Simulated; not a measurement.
# Sb2Y2Si, a composed functional: a self-consistent calculation at fixed positions

Program: an electronic-structure code (development build), plane waves with its own PAW datasets. The cell is a crystal's, with a point defect. It was generated, and needn't be a real material.

## Input

Lengths are in Å, energies in eV and positions fractional. Keys for the starting density, mixing and convergence are left out.

```yaml
crystal:
  lattice:
    - [-3.378267, 6.510562, 3.200926]
    - [3.244528, -0.090565, 3.248317]
    - [3.196381, 3.185547, -0.042418]
  atoms:
    - { symbol: Sb, position: [0.000623, 0.997083, 0.003446] }
    - { symbol: Sb, position: [0.500725, 0.503622, 0.997733] }
    - { symbol: "Y", position: [0.249725, 0.760406, 0.515133] }
    - { symbol: "Y", position: [0.750409, 0.235304, 0.500279] }
    - { symbol: Si, position: [0.619806, 0.815089, 0.37132] }
kpoints:
  mp_grid: { grid: [1, 3, 3], shift: [0, 0, 0] }
magnetization:
  spin_polarized: false
scf:
  occupations: { method: fermi_dirac }
hamiltonian:
  pseudopotentials: { kind: paw }
  xc: { exchange: pbesol, correlation: pbesol, exx: { coeff: 0.394 } }
basis:
  ecutwfc: 420
```

## Result

The hybrid ran on the mesh above. Its free energy and density were then corrected to a 3×5×5 mesh, by adding the change that a PBEsol run showed between the two meshes.

- Free energy: -21171.3213 eV per cell, -4234.2643 eV per atom (its zero depends on the PAW datasets)
- Valence electrons: 56
- k-points at the start of the run: 5
- Spin: not polarised

Electrons near each atom are the smooth valence density's integral over a sphere (radii in Å: Sb 1.40, Y 1.40, Si 1.40). The spheres may overlap, only waves up to 11 Å⁻¹ are summed, and the values aren't ionic charges.

| Atom | Electrons |
|---|---|
| Sb 1 | 13.20 |
| Sb 2 | 13.30 |
| Y 3 | 8.71 |
| Y 4 | 8.92 |
| Si 5 | 3.70 |

Long-wave Fourier components of the smooth valence density, as its integral over the cell times exp(-iG·r), in electrons:

| h k l | d, Å | Re | Im |
|---|---|---|---|
| 1 0 0 | 7.560 | -2.29 | 2.30 |
| 0 1 0 | 3.954 | 1.91 | 2.25 |
| 1 0 1 | 3.898 | 2.67 | -0.45 |
| 0 1 1 | 3.871 | -0.92 | -1.62 |
| 1 -1 0 | 3.817 | 8.81 | 1.90 |
| 2 0 0 | 3.780 | 8.26 | -1.99 |
| 0 0 1 | 3.742 | 6.70 | -0.74 |
| 1 1 1 | 3.677 | 8.76 | 1.82 |
| 1 1 0 | 3.257 | 28.9 | -0.63 |
| 1 -1 -1 | 3.252 | 28.8 | -0.29 |
| 2 0 1 | 3.241 | 29.0 | 0.14 |
| 2 -1 0 | 3.038 | -1.81 | -0.97 |
| 1 0 -1 | 2.988 | -0.37 | -0.99 |
| 2 1 1 | 2.934 | 0.38 | -0.46 |

This state isn't known to be the ground state.
